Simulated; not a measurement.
# Tl3Se3Sb, PBE: a self-consistent calculation at fixed positions

Program: an electronic-structure code (development build), plane waves with its own PAW datasets. The cell is a known structure type with other elements put in, then strained and with its atoms displaced. It was generated, and needn't be a real material.

## Input

Lengths are in Å, energies in eV and positions fractional. Keys for the starting density, mixing and convergence are left out.

```yaml
crystal:
  lattice:
    - [4.796235, 2.807541, 2.380726]
    - [-5.07205, 3.123766, 2.57532]
    - [0.135952, -5.810013, 2.331861]
  atoms:
    - { symbol: Tl, position: [0.246709, 0.228047, 0.588322] }
    - { symbol: Tl, position: [0.561919, 0.170936, 0.191892] }
    - { symbol: Tl, position: [0.189801, 0.580542, 0.215685] }
    - { symbol: Se, position: [0.648603, 0.621471, 0.035394] }
    - { symbol: Se, position: [0.02835, 0.620734, 0.674202] }
    - { symbol: Se, position: [0.658629, 0.022136, 0.685529] }
    - { symbol: Sb, position: [0.742279, 0.726986, 0.766022] }
kpoints:
  mp_grid: { grid: [4, 3, 3], shift: [0.5, 0.0, 0.0] }
magnetization:
  spin_polarized: false
scf:
  occupations: { method: gaussian, width: 0.2767 }
  lower_state_search: "off"
hamiltonian:
  pseudopotentials: { kind: paw }
  xc: pbe
basis:
  ecutwfc: 420
```

## Result

- Free energy: -57221.9348 eV per cell, -8174.5621 eV per atom (its zero depends on the PAW datasets)
- Energy extrapolated to zero smearing: -57221.9098 eV per cell
- Valence electrons: 102
- k-points at the start of the run: 18
- Spin: not polarised

Electrons near each atom are the smooth valence density's integral over a sphere (radii in Å: Tl 1.40, Se 1.40, Sb 1.40). The spheres may overlap, only waves up to 11 Å⁻¹ are summed, and the values aren't ionic charges.

| Atom | Electrons |
|---|---|
| Tl 1 | 11.21 |
| Tl 2 | 11.15 |
| Tl 3 | 11.18 |
| Se 4 | 15.30 |
| Se 5 | 15.31 |
| Se 6 | 15.15 |
| Sb 7 | 13.89 |

Long-wave Fourier components of the smooth valence density, as the integral over the cell of the density times exp(-iG·r), in electrons:

| h k l | d, Å | Re | Im |
|---|---|---|---|
| 0 1 0 | 5.757 | -11.1 | 15.4 |
| 0 0 1 | 5.514 | -0.02 | 20.2 |
| 1 0 0 | 5.447 | -8.32 | 16.8 |
| 0 1 -1 | 5.166 | 2.58 | 4.28 |
| 1 -1 0 | 4.924 | -0.63 | -1.73 |
| 1 0 -1 | 4.891 | 4.10 | 4.82 |
| 1 1 -1 | 3.806 | 12.9 | 10.5 |
| 1 -1 1 | 3.693 | 8.57 | 5.07 |
| 1 -1 -1 | 3.653 | 11.0 | -10.1 |
| 1 1 0 | 3.400 | -30.4 | 20.8 |
| 0 1 1 | 3.359 | -22.1 | 17.9 |
| 1 0 1 | 3.308 | -26.3 | 22.4 |
| 0 2 -1 | 3.125 | -2.00 | -4.70 |
| 1 -2 0 | 3.027 | -7.10 | 1.92 |

This state isn't known to be the ground state.
